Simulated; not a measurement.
# Pt3BLuNa2O2C2N2, RPBE: a self-consistent calculation at fixed positions

Program: an electronic-structure code (development build), plane waves with its own PAW datasets. The cell is a stack of two films. It was generated, and needn't be a real material.

## Input

Lengths are in Å, energies in eV and positions fractional. Keys for the starting density, mixing and convergence are left out.

```yaml
crystal:
  lattice:
    - [5.320035, -0.0121, -0.093696]
    - [-0.008713, 3.787933, -0.009667]
    - [-0.19432, -0.027842, 11.003016]
  atoms:
    - { symbol: Pt, position: [0.07159, 0.512205, 0.273414] }
    - { symbol: Pt, position: [0.058921, 0.989607, 0.095551] }
    - { symbol: B, position: [0.227347, 0.995916, 0.272276] }
    - { symbol: Lu, position: [0.535635, 0.490871, 0.089886] }
    - { symbol: Pt, position: [0.66727, 0.992439, 0.273174] }
    - { symbol: Na, position: [0.038902, 0.4155, 0.550275] }
    - { symbol: Na, position: [0.823236, 0.896493, 0.81528] }
    - { symbol: O, position: [0.327619, 0.893173, 0.509689] }
    - { symbol: O, position: [0.104133, 0.380086, 0.769219] }
    - { symbol: C, position: [0.512742, 0.868804, 0.552676] }
    - { symbol: C, position: [0.306892, 0.394426, 0.8013] }
    - { symbol: "N", position: [0.736825, 0.893531, 0.589939] }
    - { symbol: "N", position: [0.499984, 0.399705, 0.849253] }
kpoints:
  mp_grid: { grid: [4, 5, 2], shift: [0.5, 0.5, 0.5] }
magnetization:
  spin_polarized: false
scf:
  occupations: { method: fermi_dirac }
  lower_state_search: "off"
hamiltonian:
  pseudopotentials: { kind: paw }
  xc: rpbe
basis:
  ecutwfc: 420
```

## Result

- Free energy: -57905.6158 eV per cell, -4454.2781 eV per atom (its zero depends on the PAW datasets)
- Energy extrapolated to zero smearing: -57905.5895 eV per cell
- Valence electrons: 130
- k-points at the start of the run: 20
- Spin: not polarised

Electrons near each atom are the smooth valence density's integral over a sphere (radii in Å: Pt 1.40, B 1.15, Lu 1.40, Na 1.40, O 0.95, C 1.06, N 1.02). The spheres may overlap, only waves up to 11 Å⁻¹ are summed, and the values aren't ionic charges.

| Atom | Electrons |
|---|---|
| Pt 1 | 17.17 |
| Pt 2 | 17.00 |
| B 3 | 3.00 |
| Lu 4 | 22.69 |
| Pt 5 | 16.89 |
| Na 6 | 8.27 |
| Na 7 | 8.25 |
| O 8 | 6.25 |
| O 9 | 6.18 |
| C 10 | 6.06 |
| C 11 | 6.23 |
| N 12 | 5.23 |
| N 13 | 5.50 |

Long-wave Fourier components of the smooth valence density, as its integral over the cell times exp(-iG·r), in electrons:

| h k l | d, Å | Re | Im |
|---|---|---|---|
| 0 0 1 | 10.998 | 15.5 | -31.4 |
| 0 0 2 | 5.499 | -15.3 | -22.7 |
| 1 0 0 | 5.317 | 3.40 | 2.50 |
| 1 0 -1 | 4.855 | -10.9 | 1.90 |
| 1 0 1 | 4.722 | -7.90 | 3.75 |
| 1 0 -2 | 3.892 | -9.89 | -11.4 |
| 0 1 0 | 3.788 | -5.03 | 2.26 |
| 1 0 2 | 3.757 | -13.2 | -2.99 |
| 0 0 3 | 3.666 | -18.2 | -1.10 |
| 0 1 -1 | 3.587 | -11.8 | -3.48 |
| 0 1 1 | 3.576 | -5.34 | -5.43 |
| 0 1 -2 | 3.127 | -3.00 | -1.63 |
| 0 1 2 | 3.112 | -0.32 | 7.18 |
| 1 -1 0 | 3.092 | 13.2 | 17.1 |

This state isn't known to be the ground state.
